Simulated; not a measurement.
# Mn2P2Li2, PBEsol +U: a self-consistent calculation at fixed positions

Program: an electronic-structure code (development build), plane waves with its own PAW datasets. The cell is strained, with displaced atoms. It was generated, and needn't be a real material.

## Input

Lengths are in Å, energies in eV and positions fractional. Keys for the starting density, mixing and convergence are left out.

```yaml
crystal:
  lattice:
    - [3.924938, 0.024705, 0.078671]
    - [0.024705, 4.0003, 0.051898]
    - [0.113391, 0.074802, 5.86367]
  atoms:
    - { symbol: Mn, position: [0.030637, 0.043699, 0.998437], spin: 4.5 }
    - { symbol: Mn, position: [0.500509, 0.542499, 0.012928], spin: -4.5 }
    - { symbol: P, position: [0.0461, 0.49784, 0.778056] }
    - { symbol: P, position: [0.536652, 0.977559, 0.243715] }
    - { symbol: Li, position: [0.96566, 0.993045, 0.523313] }
    - { symbol: Li, position: [0.497563, 0.513746, 0.480066] }
kpoints:
  mp_grid: { grid: [5, 5, 3], shift: [0.0, 0.5, 0.5] }
magnetization:
  spin_polarized: true
  magnetic_field: -114.82
scf:
  occupations: { method: fermi_dirac }
hamiltonian:
  pseudopotentials: { kind: paw }
  xc: pbesol
  hubbard:
    projectors: all-electron-ortho-atomic
    sites: [{ species: Mn, l: d, u_eff: 6.68 }]
basis:
  ecutwfc: 420
```

## Result

- Free energy: -9620.9274 eV per cell, -1603.4879 eV per atom (its zero depends on the PAW datasets)
- Energy extrapolated to zero smearing: -9620.9273 eV per cell
- Valence electrons: 46
- k-points at the start of the run: 38
- Spin: collinear
- Total spin moment of the cell: about 0.0 μB

Electrons near each atom are the smooth valence density's integral over a sphere (radii in Å: Mn 1.40, P 1.39, Li 1.40). The spheres may overlap, only waves up to 11 Å⁻¹ are summed, and the values aren't ionic charges. The spin moments are the program's own, from other spheres that don't overlap.

| Atom | Electrons | Spin moment, μB |
|---|---|---|
| Mn 1 | 14.48 | 3.98 |
| Mn 2 | 14.48 | -4.01 |
| P 3 | 4.98 | 0.00 |
| P 4 | 4.93 | 0.00 |
| Li 5 | 2.92 | -0.01 |
| Li 6 | 3.01 | 0.01 |

Long-wave Fourier components of the smooth valence density, as its integral over the cell times exp(-iG·r), in electrons:

| h k l | d, Å | Re | Im |
|---|---|---|---|
| 0 0 1 | 5.859 | 22.4 | -0.96 |
| 0 1 0 | 3.999 | -0.05 | 0.59 |
| 1 0 0 | 3.922 | -0.31 | -1.98 |
| 0 1 1 | 3.343 | 0.35 | -3.43 |
| 1 0 1 | 3.320 | 1.35 | 3.38 |
| 0 1 -1 | 3.265 | -0.95 | 2.55 |
| 1 0 -1 | 3.202 | -0.90 | -8.05 |
| 0 0 2 | 2.929 | 20.3 | -1.03 |
| 1 1 0 | 2.817 | 18.8 | -6.19 |
| 1 -1 0 | 2.784 | 19.9 | 4.95 |
| 1 1 1 | 2.586 | 13.2 | -7.52 |
| 1 -1 1 | 2.525 | 14.7 | 2.18 |
| 1 -1 -1 | 2.505 | 14.1 | 3.37 |
| 1 1 -1 | 2.494 | 13.8 | -6.23 |

This state isn't known to be the ground state.
